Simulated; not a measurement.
# Re2, a composed functional: a self-consistent calculation at fixed positions

Program: an electronic-structure code (development build), plane waves with its own PAW datasets. The cell is a known structure type with other elements put in, at an estimated volume. It was generated, and needn't be a real material.

## Input

Lengths are in Å, energies in eV and positions fractional. Keys for the starting density, mixing and convergence are left out.

```yaml
crystal:
  lattice:
    - [0.0, 2.6546018, 2.6546018]
    - [2.6546018, 0.0, 2.6546018]
    - [2.6546018, 2.6546018, 0.0]
  atoms:
    - { symbol: Re, position: [0.0, 0.0, 0.0] }
    - { symbol: Re, position: [0.25, 0.25, 0.25] }
kpoints:
  mp_grid: { grid: [6, 6, 6], shift: [0.0, 0.0, 0.0] }
magnetization:
  spin_polarized: false
scf:
  occupations: { method: fermi_dirac, width: 0.0121 }
  lower_state_search: "off"
hamiltonian:
  pseudopotentials: { kind: paw }
  xc: { exchange: r2scan, correlation: pbe }
basis:
  ecutwfc: 500
```

## Result

- Free energy: -21753.1465 eV per cell, -10876.5733 eV per atom (its zero depends on the PAW datasets)
- Energy extrapolated to zero smearing: -21753.1454 eV per cell
- Valence electrons: 30
- k-points at the start of the run: 16
- Spin: not polarised

Electrons near each atom are the smooth valence density's integral over a sphere (radii in Å: Re 1.40). The spheres may overlap, only waves up to 11 Å⁻¹ are summed, and the values aren't ionic charges.

| Atom | Electrons |
|---|---|
| Re 1 | 14.62 |
| Re 2 | 14.62 |

Long-wave Fourier components of the smooth valence density, as its integral over the cell times exp(-iG·r), in electrons:

| h k l | d, Å | Re | Im |
|---|---|---|---|
| 0 0 1 | 3.065 | 8.48 | -8.48 |
| 0 1 0 | 3.065 | 8.48 | -8.48 |
| 1 0 0 | 3.065 | 8.48 | -8.48 |
| 1 1 1 | 3.065 | 8.48 | 8.48 |
| 1 2 1 | 1.877 | 8.13 | 0.00 |
| 2 1 1 | 1.877 | 8.13 | 0.00 |
| 0 1 -1 | 1.877 | 8.13 | 0.00 |
| 1 0 -1 | 1.877 | 8.13 | 0.00 |
| 1 1 2 | 1.877 | 8.13 | 0.00 |
| 1 -1 0 | 1.877 | 8.13 | 0.00 |
| 0 1 2 | 1.601 | 2.67 | 2.67 |
| 0 2 1 | 1.601 | 2.67 | 2.67 |
| 1 0 2 | 1.601 | 2.67 | 2.67 |
| 1 1 -1 | 1.601 | 2.67 | -2.67 |

This state isn't known to be the ground state.
